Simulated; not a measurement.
# AuBrC2H6, r2SCAN: a self-consistent calculation at fixed positions

Program: an electronic-structure code (development build), plane waves with its own PAW datasets. The system is an isolated atom, molecule or cluster in a periodic box.

## Input

Lengths are in Å, energies in eV and positions fractional. Keys for the starting density, mixing and convergence are left out.

```yaml
crystal:
  lattice:
    - [12.193724, 0.0, 0.0]
    - [0.0, 12.193724, 0.0]
    - [0.0, 0.0, 12.193724]
  atoms:
    - { symbol: Au, position: [0.5, 0.5, 0.5] }
    - { symbol: Br, position: [0.692709983, 0.5, 0.5] }
    - { symbol: C, position: [0.414233002, 0.648552799, 0.5] }
    - { symbol: H, position: [0.39948361, 0.674099494, 0.584382691] }
    - { symbol: H, position: [0.462770629, 0.710638271, 0.457808655] }
    - { symbol: H, position: [0.336196592, 0.637560717, 0.457808655] }
    - { symbol: C, position: [0.414233002, 0.351447201, 0.5] }
    - { symbol: H, position: [0.39948361, 0.325900506, 0.584382691] }
    - { symbol: H, position: [0.336196592, 0.362439283, 0.457808655] }
    - { symbol: H, position: [0.462770629, 0.289361729, 0.457808655] }
kpoints:
  mp_grid: { grid: [1, 1, 1], shift: [0.0, 0.0, 0.0] }
magnetization:
  spin_polarized: true
scf:
  occupations: { method: fermi_dirac }
hamiltonian:
  pseudopotentials: { kind: paw }
  xc: r2scan
total_charge: 1
basis:
  ecutwfc: 500
```

## Result

- Free energy: -16547.7529 eV per cell, -1654.7753 eV per atom (its zero depends on the PAW datasets)
- Energy extrapolated to zero smearing: -16547.7481 eV per cell
- Valence electrons: 39
- k-points at the start of the run: 1
- Spin: collinear
- Total spin moment of the cell: about 1.0 μB

Electrons near each atom are the smooth valence density's integral over a sphere (radii in Å: Au 1.40, Br 1.40, C 1.06, H 0.66). The spheres may overlap, only waves up to 11 Å⁻¹ are summed, and the values aren't ionic charges. The spin moments are the program's own, from other spheres that don't overlap.

| Atom | Electrons | Spin moment, μB |
|---|---|---|
| Au 1 | 17.90 | 0.19 |
| Br 2 | 5.99 | 0.22 |
| C 3 | 4.33 | 0.03 |
| H 4 | 0.86 | 0.00 |
| H 5 | 0.85 | 0.00 |
| H 6 | 0.86 | 0.01 |
| C 7 | 4.33 | 0.03 |
| H 8 | 0.86 | 0.00 |
| H 9 | 0.86 | 0.01 |
| H 10 | 0.85 | 0.00 |

Long-wave Fourier components of the smooth valence density, as its integral over the cell times exp(-iG·r), in electrons:

| h k l | d, Å | Re | Im |
|---|---|---|---|
| 0 0 1 | 12.194 | -37.3 | -0.02 |
| 0 1 0 | 12.194 | -31.7 | 0.00 |
| 1 0 0 | 12.194 | -31.2 | -0.82 |
| 0 1 1 | 8.622 | 30.4 | 0.00 |
| 0 1 -1 | 8.622 | 30.4 | 0.00 |
| 1 0 1 | 8.622 | 29.9 | 0.75 |
| 1 0 -1 | 8.622 | 29.9 | 0.80 |
| 1 1 0 | 8.622 | 25.3 | -1.95 |
| 1 -1 0 | 8.622 | 25.3 | -1.95 |
| 1 1 1 | 7.040 | -24.3 | 1.88 |
| 1 1 -1 | 7.040 | -24.4 | 1.78 |
| 1 -1 1 | 7.040 | -24.3 | 1.88 |
| 1 -1 -1 | 7.040 | -24.4 | 1.78 |
| 0 0 2 | 6.097 | 32.7 | 0.18 |

This state isn't known to be the ground state.
